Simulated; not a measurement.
# Mn2In2Ni4, a composed functional: a self-consistent calculation at fixed positions

Program: an electronic-structure code (development build), plane waves with its own PAW datasets. The cell is disordered. It was generated, and needn't be a real material.

## Input

Lengths are in Å, energies in eV and positions fractional. Keys for the starting density, mixing and convergence are left out.

```yaml
crystal:
  lattice:
    - [5.595348, -0.203144, -0.765859]
    - [0.679728, 4.377472, 0.506554]
    - [0.232148, 0.63255, 4.905368]
  atoms:
    - { symbol: Mn, position: [0.518226, 0.513216, 0.322032] }
    - { symbol: Mn, position: [0.350184, 0.021978, 0.968344] }
    - { symbol: In, position: [0.127296, 0.619204, 0.645526] }
    - { symbol: In, position: [0.840597, 0.097619, 0.189445] }
    - { symbol: Ni, position: [0.56089, 0.475426, 0.831915] }
    - { symbol: Ni, position: [0.624321, 0.974779, 0.604549] }
    - { symbol: Ni, position: [0.080779, 0.632342, 0.13362] }
    - { symbol: Ni, position: [0.213653, 0.1571, 0.4619] }
kpoints:
  mp_grid: { grid: [3, 4, 4], shift: [0.5, 0.0, 0.5] }
magnetization:
  spin_polarized: false
scf:
  occupations: { method: fermi_dirac }
  lower_state_search: "off"
hamiltonian:
  pseudopotentials: { kind: paw }
  xc: { exchange: r2scan, correlation: pbesol }
basis:
  ecutwfc: 500
```

## Result

- Free energy: -42450.2150 eV per cell, -5306.2769 eV per atom (its zero depends on the PAW datasets)
- Energy extrapolated to zero smearing: -42449.9992 eV per cell
- Valence electrons: 128
- k-points at the start of the run: 24
- Spin: not polarised

Electrons near each atom are the smooth valence density's integral over a sphere (radii in Å: Mn 1.40, In 1.40, Ni 1.38). The spheres may overlap, only waves up to 11 Å⁻¹ are summed, and the values aren't ionic charges.

| Atom | Electrons |
|---|---|
| Mn 1 | 14.48 |
| Mn 2 | 14.46 |
| In 3 | 11.77 |
| In 4 | 11.78 |
| Ni 5 | 17.84 |
| Ni 6 | 17.71 |
| Ni 7 | 17.86 |
| Ni 8 | 17.98 |

Long-wave Fourier components of the smooth valence density, as its integral over the cell times exp(-iG·r), in electrons:

| h k l | d, Å | Re | Im |
|---|---|---|---|
| 1 0 0 | 5.581 | -16.5 | -14.2 |
| 0 0 1 | 4.765 | -5.12 | -2.37 |
| 0 1 0 | 4.288 | -1.15 | -1.11 |
| 1 0 -1 | 3.863 | 8.25 | 20.3 |
| 0 1 1 | 3.693 | -13.0 | 11.4 |
| 1 1 0 | 3.631 | 0.11 | 10.5 |
| 1 0 1 | 3.425 | -1.92 | -18.5 |
| 1 -1 0 | 3.208 | 0.97 | -6.66 |
| 1 1 1 | 3.103 | 15.5 | -7.49 |
| 1 -1 -1 | 3.058 | -17.2 | -12.7 |
| 0 1 -1 | 2.845 | -8.93 | 5.65 |
| 2 0 0 | 2.791 | 8.24 | -32.7 |
| 1 1 -1 | 2.712 | 11.2 | 7.95 |
| 2 0 -1 | 2.546 | -0.80 | 20.2 |

This state isn't known to be the ground state.
